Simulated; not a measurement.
# BaTiO3, PBE0: a self-consistent calculation at fixed positions

Program: an electronic-structure code (development build), plane waves with its own PAW datasets. The cell matches entry 9014668 of the Crystallography Open Database, at 0.998 times its volume per atom.

## Input

Lengths are in Å, energies in eV and positions fractional. Keys for the starting density, mixing and convergence are left out.

```yaml
crystal:
  lattice:
    - [3.99629204, 0.0, 0.0]
    - [0.0, 3.99629204, 0.0]
    - [0.0, 0.0, 4.01967736]
  atoms:
    - { symbol: Ba, position: [0.0, 0.0, 0.0], spin: 0.0 }
    - { symbol: Ti, position: [0.5, 0.5, 0.5021], spin: 1.0 }
    - { symbol: O, position: [0.5, 0.5, 0.9847], spin: 0.0 }
    - { symbol: O, position: [0.5, 0.0, 0.513], spin: 0.0 }
    - { symbol: O, position: [0.0, 0.5, 0.513], spin: 0.0 }
kpoints:
  mp_grid: { grid: [3, 3, 3], shift: [0, 0, 0] }
magnetization:
  spin_polarized: true
scf:
  occupations: { method: fermi_dirac, width: 0.102 }
hamiltonian:
  pseudopotentials: { kind: paw }
  xc: pbe0
basis:
  ecutwfc: 420
```

## Result

The hybrid ran on the mesh above. Its free energy and density were then corrected to a 5×5×5 mesh, by adding the change that a PBE run showed between the two meshes.

- Free energy: -10162.8865 eV per cell, -2032.5773 eV per atom (its zero depends on the PAW datasets)
- Valence electrons: 40
- k-points at the start of the run: 6
- Spin: collinear, with every site's spin moment under 0.01 μB

Electrons near each atom are the smooth valence density's integral over a sphere (radii in Å: Ba 1.40, Ti 1.40, O 0.95). The spheres may overlap, only waves up to 11 Å⁻¹ are summed, and the values aren't ionic charges.

| Atom | Electrons |
|---|---|
| Ba 1 | 7.43 |
| Ti 2 | 11.59 |
| O 3 | 5.75 |
| O 4 | 5.75 |
| O 5 | 5.75 |

Long-wave Fourier components of the smooth valence density, as its integral over the cell times exp(-iG·r), in electrons:

| h k l | d, Å | Re | Im |
|---|---|---|---|
| 0 0 1 | 4.020 | -8.47 | 1.49 |
| 0 1 0 | 3.996 | -8.47 | 0.00 |
| 1 0 0 | 3.996 | -8.47 | 0.00 |
| 0 1 1 | 2.834 | 5.45 | -0.53 |
| 0 1 -1 | 2.834 | 5.45 | 0.53 |
| 1 0 1 | 2.834 | 5.45 | -0.53 |
| 1 0 -1 | 2.834 | 5.45 | 0.53 |
| 1 1 0 | 2.826 | 5.40 | 0.00 |
| 1 -1 0 | 2.826 | 5.40 | 0.00 |
| 1 1 1 | 2.312 | 7.13 | -0.16 |
| 1 1 -1 | 2.312 | 7.13 | 0.16 |
| 1 -1 1 | 2.312 | 7.13 | -0.16 |
| 1 -1 -1 | 2.312 | 7.13 | 0.16 |
| 0 0 2 | 2.010 | 14.8 | -0.53 |

This state isn't known to be the ground state. A hybrid can settle in a wrong state on a partly filled d or f shell, so these values are doubtful.
